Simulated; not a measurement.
# O6SbV2, PBE: a self-consistent calculation at fixed positions

Program: an electronic-structure code (development build), plane waves with its own PAW datasets. The cell is a known structure type with other elements put in, then strained and with its atoms displaced. It was generated, and needn't be a real material.

## Input

Lengths are in Å, energies in eV and positions fractional. Keys for the starting density, mixing and convergence are left out.

```yaml
crystal:
  lattice:
    - [-0.063328, 3.727236, 0.00742]
    - [4.945807, -1.946612, 0.011521]
    - [2.547749, -0.056236, -6.512606]
  atoms:
    - { symbol: O, position: [0.005325, 0.947518, 0.707152] }
    - { symbol: O, position: [0.056833, 0.05656, 0.278639] }
    - { symbol: O, position: [0.716888, 0.397744, 0.422843] }
    - { symbol: O, position: [0.327613, 0.606614, 0.571181] }
    - { symbol: O, position: [0.694577, 0.308171, 0.87881] }
    - { symbol: O, position: [0.407905, 0.696791, 0.100725] }
    - { symbol: Sb, position: [0.989438, 0.994288, 0.003224] }
    - { symbol: V, position: [0.810971, 0.619178, 0.646389] }
    - { symbol: V, position: [0.212799, 0.382067, 0.345921] }
kpoints:
  mp_grid: { grid: [5, 4, 3], shift: [0.5, 0.5, 0.5] }
magnetization:
  spin_polarized: false
scf:
  occupations: { method: gaussian, width: 0.0183 }
  lower_state_search: "off"
hamiltonian:
  pseudopotentials: { kind: paw }
  xc: pbe
basis:
  ecutwfc: 420
```

## Result

- Free energy: -15715.9378 eV per cell, -1746.2153 eV per atom (its zero depends on the PAW datasets)
- Energy extrapolated to zero smearing: -15715.9367 eV per cell
- Valence electrons: 77
- k-points at the start of the run: 30
- Spin: not polarised

Electrons near each atom are the smooth valence density's integral over a sphere (radii in Å: O 0.95, Sb 1.40, V 1.40). The spheres may overlap, only waves up to 11 Å⁻¹ are summed, and the values aren't ionic charges.

| Atom | Electrons |
|---|---|
| O 1 | 5.63 |
| O 2 | 5.67 |
| O 3 | 5.65 |
| O 4 | 5.66 |
| O 5 | 5.64 |
| O 6 | 5.66 |
| Sb 7 | 13.04 |
| V 8 | 13.22 |
| V 9 | 12.98 |

Long-wave Fourier components of the smooth valence density, as its integral over the cell times exp(-iG·r), in electrons:

| h k l | d, Å | Re | Im |
|---|---|---|---|
| 0 0 1 | 6.520 | -4.53 | -0.32 |
| 0 1 1 | 4.613 | 11.4 | 0.16 |
| 0 1 0 | 4.580 | -5.73 | 0.50 |
| 1 -1 0 | 3.488 | 18.8 | -0.10 |
| 1 0 0 | 3.415 | 15.2 | 0.68 |
| 1 -1 -1 | 3.274 | -12.9 | 5.15 |
| 0 1 2 | 3.273 | 26.0 | 1.04 |
| 0 0 2 | 3.260 | 2.63 | -0.95 |
| 0 1 -1 | 3.238 | 28.2 | 0.34 |
| 1 0 1 | 3.203 | -12.5 | 3.21 |
| 1 -1 1 | 2.909 | 15.9 | -0.46 |
| 1 0 -1 | 2.875 | 16.6 | -0.11 |
| 1 -1 -2 | 2.570 | -2.22 | 5.34 |
| 1 0 2 | 2.529 | -1.48 | 2.67 |

This state isn't known to be the ground state.
